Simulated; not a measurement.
# SmCr2Sn2, a composed functional: a self-consistent calculation at fixed positions

Program: an electronic-structure code (development build), plane waves with its own PAW datasets. The cell is a known structure type with other elements put in, at an estimated volume. It was generated, and needn't be a real material.

## Input

Lengths are in Å, energies in eV and positions fractional. Keys for the starting density, mixing and convergence are left out.

```yaml
crystal:
  lattice:
    - [0.0, 4.50332503, 0.0]
    - [4.50332503, 0.0, 0.0]
    - [2.25166251, 2.25166251, -5.17405464]
  atoms:
    - { symbol: Sm, position: [0.0, 0.0, 0.0] }
    - { symbol: Cr, position: [0.75, 0.25, 0.5] }
    - { symbol: Cr, position: [0.25, 0.75, 0.5] }
    - { symbol: Sn, position: [0.375, 0.375, 0.25] }
    - { symbol: Sn, position: [0.625, 0.625, 0.75] }
kpoints:
  mp_grid: { grid: [4, 4, 4], shift: [0.0, 0.0, 0.5] }
magnetization:
  spin_polarized: false
scf:
  occupations: { method: gaussian, width: 0.081 }
  lower_state_search: standard
hamiltonian:
  pseudopotentials: { kind: paw }
  xc: { exchange: r2scan, correlation: pbesol }
basis:
  ecutwfc: 500
```

## Result

- Free energy: -27130.1179 eV per cell, -5426.0236 eV per atom (its zero depends on the PAW datasets)
- Energy extrapolated to zero smearing: -27130.1065 eV per cell
- Valence electrons: 72
- k-points at the start of the run: 32 (the crystal's symmetry wasn't imposed)
- Spin: not polarised

Electrons near each atom are the smooth valence density's integral over a sphere (radii in Å: Sm 1.40, Cr 1.40, Sn 1.40). The spheres may overlap, only waves up to 11 Å⁻¹ are summed, and the values aren't ionic charges.

| Atom | Electrons |
|---|---|
| Sm 1 | 13.65 |
| Cr 2 | 13.33 |
| Cr 3 | 13.33 |
| Sn 4 | 12.68 |
| Sn 5 | 12.68 |

Long-wave Fourier components of the smooth valence density, as its integral over the cell times exp(-iG·r), in electrons:

| h k l | d, Å | Re | Im |
|---|---|---|---|
| 0 0 1 | 5.174 | -11.7 | 0.00 |
| 0 1 0 | 4.129 | -3.39 | 0.00 |
| 1 0 0 | 4.129 | -3.38 | 0.00 |
| 0 1 1 | 4.129 | -3.39 | 0.00 |
| 1 0 1 | 4.129 | -3.38 | 0.00 |
| 1 1 1 | 3.184 | 6.85 | 0.00 |
| 1 -1 0 | 3.184 | 6.85 | 0.00 |
| 0 1 -1 | 2.738 | 18.6 | 0.00 |
| 1 0 -1 | 2.738 | 18.6 | 0.00 |
| 0 1 2 | 2.738 | 18.6 | 0.00 |
| 1 0 2 | 2.738 | 18.6 | 0.00 |
| 1 1 0 | 2.712 | 25.2 | 0.00 |
| 1 -1 1 | 2.712 | 25.2 | 0.00 |
| 1 -1 -1 | 2.712 | 25.2 | 0.00 |

This state isn't known to be the ground state.
